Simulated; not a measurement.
# TeCe, a composed functional: a self-consistent calculation at fixed positions

Program: an electronic-structure code (development build), plane waves with its own PAW datasets. The cell is a known structure type with other elements put in, at an estimated volume. It was generated, and needn't be a real material.

## Input

Lengths are in Å, energies in eV and positions fractional. Keys for the starting density, mixing and convergence are left out.

```yaml
crystal:
  lattice:
    - [0.0, 3.198457, 3.198457]
    - [3.198457, 0.0, 3.198457]
    - [3.198457, 3.198457, 0.0]
  atoms:
    - { symbol: Te, position: [0.5, 0.5, 0.5] }
    - { symbol: Ce, position: [0.0, 0.0, 0.0] }
kpoints:
  mp_grid: { grid: [5, 5, 5], shift: [0.0, 0.0, 0.0] }
magnetization:
  spin_polarized: false
scf:
  occupations: { method: fermi_dirac }
  lower_state_search: "off"
hamiltonian:
  pseudopotentials: { kind: paw }
  xc: { exchange: slater, correlation: pbe }
basis:
  ecutwfc: 420
```

## Result

- Free energy: -13102.1844 eV per cell, -6551.0922 eV per atom (its zero depends on the PAW datasets)
- Energy extrapolated to zero smearing: -13102.0537 eV per cell
- Valence electrons: 28
- k-points at the start of the run: 10
- Spin: not polarised

Electrons near each atom are the smooth valence density's integral over a sphere (radii in Å: Te 1.40, Ce 1.40). The spheres may overlap, only waves up to 11 Å⁻¹ are summed, and the values aren't ionic charges.

| Atom | Electrons |
|---|---|
| Te 1 | 14.18 |
| Ce 2 | 9.28 |

Long-wave Fourier components of the smooth valence density, as its integral over the cell times exp(-iG·r), in electrons:

| h k l | d, Å | Re | Im |
|---|---|---|---|
| 0 0 1 | 3.693 | -4.89 | 0.00 |
| 0 1 0 | 3.693 | -4.89 | 0.00 |
| 1 0 0 | 3.693 | -4.89 | 0.00 |
| 1 1 1 | 3.693 | -4.89 | 0.00 |
| 0 1 1 | 3.199 | 14.9 | 0.00 |
| 1 0 1 | 3.199 | 14.9 | 0.00 |
| 1 1 0 | 3.199 | 14.9 | 0.00 |
| 0 1 -1 | 2.262 | 9.43 | 0.00 |
| 1 0 -1 | 2.262 | 9.43 | 0.00 |
| 1 1 2 | 2.262 | 9.43 | 0.00 |
| 1 2 1 | 2.262 | 9.43 | 0.00 |
| 1 -1 0 | 2.262 | 9.43 | 0.00 |
| 2 1 1 | 2.262 | 9.43 | 0.00 |
| 0 1 2 | 1.929 | -4.31 | 0.00 |

This state isn't known to be the ground state.
